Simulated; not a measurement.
# K4Ni2O4, PBE +U: a self-consistent calculation at fixed positions

Program: an electronic-structure code (development build), plane waves with its own PAW datasets. The cell matches entry 1530497 of the Crystallography Open Database, at 1.016 times its volume per atom.

## Input

Lengths are in Å, energies in eV and positions fractional. Keys for the starting density, mixing and convergence are left out.

```yaml
crystal:
  lattice:
    - [-3.97432201, 3.97432201, 12.90830189]
    - [1.98716101, -1.98716101, 6.45415095]
    - [1.98716101, 1.98716101, -6.45415095]
  atoms:
    - { symbol: K, position: [0.3287, 0.6574, 0.0] }
    - { symbol: K, position: [0.8287, 0.6574, 0.0] }
    - { symbol: K, position: [0.1713, 0.3426, 0.0] }
    - { symbol: K, position: [0.6713, 0.3426, 0.0] }
    - { symbol: Ni, position: [0.0, 0.0, 0.0] }
    - { symbol: Ni, position: [0.5, 0.0, 0.0] }
    - { symbol: O, position: [0.4343, 0.8686, 0.0] }
    - { symbol: O, position: [0.9343, 0.8686, 0.0] }
    - { symbol: O, position: [0.0657, 0.1314, 0.0] }
    - { symbol: O, position: [0.5657, 0.1314, 0.0] }
kpoints:
  mp_grid: { grid: [3, 5, 6], shift: [0.0, 0.5, 0.0] }
magnetization:
  spin_polarized: true
scf:
  occupations: { method: fermi_dirac, width: 0.0549 }
hamiltonian:
  pseudopotentials: { kind: paw }
  xc: pbe
  hubbard:
    projectors: all-electron-ortho-atomic
    sites: [{ species: Ni, l: d, u_eff: 5.39 }]
basis:
  ecutwfc: 420
```

## Result

- Free energy: -20098.0706 eV per cell, -2009.8071 eV per atom (its zero depends on the PAW datasets)
- Energy extrapolated to zero smearing: -20098.0706 eV per cell
- Valence electrons: 96
- k-points at the start of the run: 46 (the crystal's symmetry wasn't imposed)
- Spin: collinear
- Total spin moment of the cell: about 0.0 μB

Electrons near each atom are the smooth valence density's integral over a sphere (radii in Å: K 1.40, Ni 1.38, O 0.95). The spheres may overlap, only waves up to 11 Å⁻¹ are summed, and the values aren't ionic charges. The spin moments are the program's own, from other spheres that don't overlap.

| Atom | Electrons | Spin moment, μB |
|---|---|---|
| K 1 | 7.86 | 0.00 |
| K 2 | 7.86 | 0.00 |
| K 3 | 7.86 | 0.00 |
| K 4 | 7.86 | 0.00 |
| Ni 5 | 18.56 | -1.34 |
| Ni 6 | 18.56 | 1.34 |
| O 7 | 5.65 | 0.23 |
| O 8 | 5.65 | -0.23 |
| O 9 | 5.65 | -0.23 |
| O 10 | 5.65 | 0.23 |

Long-wave Fourier components of the smooth valence density, as its integral over the cell times exp(-iG·r), in electrons:

| h k l | d, Å | Re | Im |
|---|---|---|---|
| 2 1 -1 | 6.454 | 19.4 | 0.00 |
| 0 1 0 | 3.798 | 30.2 | 0.00 |
| 2 0 -1 | 3.798 | 30.2 | 0.00 |
| 0 1 -1 | 3.798 | 30.2 | 0.00 |
| 2 0 0 | 3.798 | 30.2 | 0.00 |
| 4 2 -2 | 3.227 | -5.93 | 0.00 |
| 2 2 -1 | 2.920 | 32.0 | 0.00 |
| 2 2 -2 | 2.920 | 32.0 | 0.00 |
| 4 1 -2 | 2.920 | 32.0 | 0.00 |
| 4 1 -1 | 2.920 | 32.0 | 0.00 |
| 0 0 1 | 2.810 | 62.2 | 0.00 |
| 2 -1 0 | 2.810 | 62.2 | 0.00 |
| 2 1 -2 | 2.577 | 16.5 | 0.00 |
| 2 1 0 | 2.577 | 16.5 | 0.00 |

This state isn't known to be the ground state.
